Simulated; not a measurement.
# F6ZrVAs, PBE: a self-consistent calculation at fixed positions

Program: an electronic-structure code (development build), plane waves with its own PAW datasets. The cell is a crystal's, with a point defect. It was generated, and needn't be a real material.

## Input

Lengths are in Å, energies in eV and positions fractional. Keys for the starting density, mixing and convergence are left out.

```yaml
crystal:
  lattice:
    - [-0.077328, 4.376522, 4.382401]
    - [4.266084, -0.019992, 4.325065]
    - [4.260256, 4.313357, -0.014164]
  atoms:
    - { symbol: F, position: [0.183229, 0.815277, 0.257292] }
    - { symbol: F, position: [0.231141, 0.770619, 0.711288] }
    - { symbol: F, position: [0.744823, 0.25211, 0.738519] }
    - { symbol: F, position: [0.745479, 0.208211, 0.261646] }
    - { symbol: F, position: [0.227223, 0.247361, 0.734978] }
    - { symbol: F, position: [0.803456, 0.750697, 0.236546] }
    - { symbol: Zr, position: [0.970713, 0.008734, 0.006987] }
    - { symbol: V, position: [0.489285, 0.502987, 0.558429] }
    - { symbol: As, position: [0.685409, 0.766356, 0.866553] }
kpoints:
  mp_grid: { grid: [4, 4, 4], shift: [0.0, 0.5, 0.5] }
magnetization:
  spin_polarized: false
scf:
  occupations: { method: fermi_dirac, width: 0.0747 }
  lower_state_search: "off"
hamiltonian:
  pseudopotentials: { kind: paw }
  xc: pbe
basis:
  ecutwfc: 420
```

## Result

- Free energy: -16804.7591 eV per cell, -1867.1955 eV per atom (its zero depends on the PAW datasets)
- Energy extrapolated to zero smearing: -16804.6334 eV per cell
- Valence electrons: 82
- k-points at the start of the run: 32
- Spin: not polarised

Electrons near each atom are the smooth valence density's integral over a sphere (radii in Å: F 0.96, Zr 1.40, V 1.40, As 1.40). The spheres may overlap, only waves up to 11 Å⁻¹ are summed, and the values aren't ionic charges.

| Atom | Electrons |
|---|---|
| F 1 | 6.69 |
| F 2 | 6.72 |
| F 3 | 6.73 |
| F 4 | 6.71 |
| F 5 | 6.67 |
| F 6 | 6.76 |
| Zr 7 | 10.38 |
| V 8 | 11.99 |
| As 9 | 13.54 |

Long-wave Fourier components of the smooth valence density, as its integral over the cell times exp(-iG·r), in electrons:

| h k l | d, Å | Re | Im |
|---|---|---|---|
| 1 0 0 | 5.087 | -0.99 | 12.9 |
| 0 1 0 | 4.998 | 4.50 | 12.0 |
| 0 0 1 | 4.989 | 4.37 | 12.6 |
| 1 1 1 | 4.966 | -4.32 | -7.67 |
| 1 1 0 | 4.360 | 19.0 | 0.86 |
| 1 0 1 | 4.354 | 18.1 | 0.93 |
| 0 1 1 | 4.301 | 20.9 | 1.27 |
| 2 1 1 | 3.096 | 14.3 | 0.67 |
| 1 -1 0 | 3.090 | 13.9 | 1.58 |
| 1 0 -1 | 3.087 | 6.54 | 18.6 |
| 0 1 -1 | 3.066 | 10.6 | 12.0 |
| 1 2 1 | 3.037 | 11.7 | -12.8 |
| 1 1 2 | 3.031 | 5.42 | -17.1 |
| 2 1 0 | 2.649 | -0.74 | -5.00 |

This state isn't known to be the ground state.
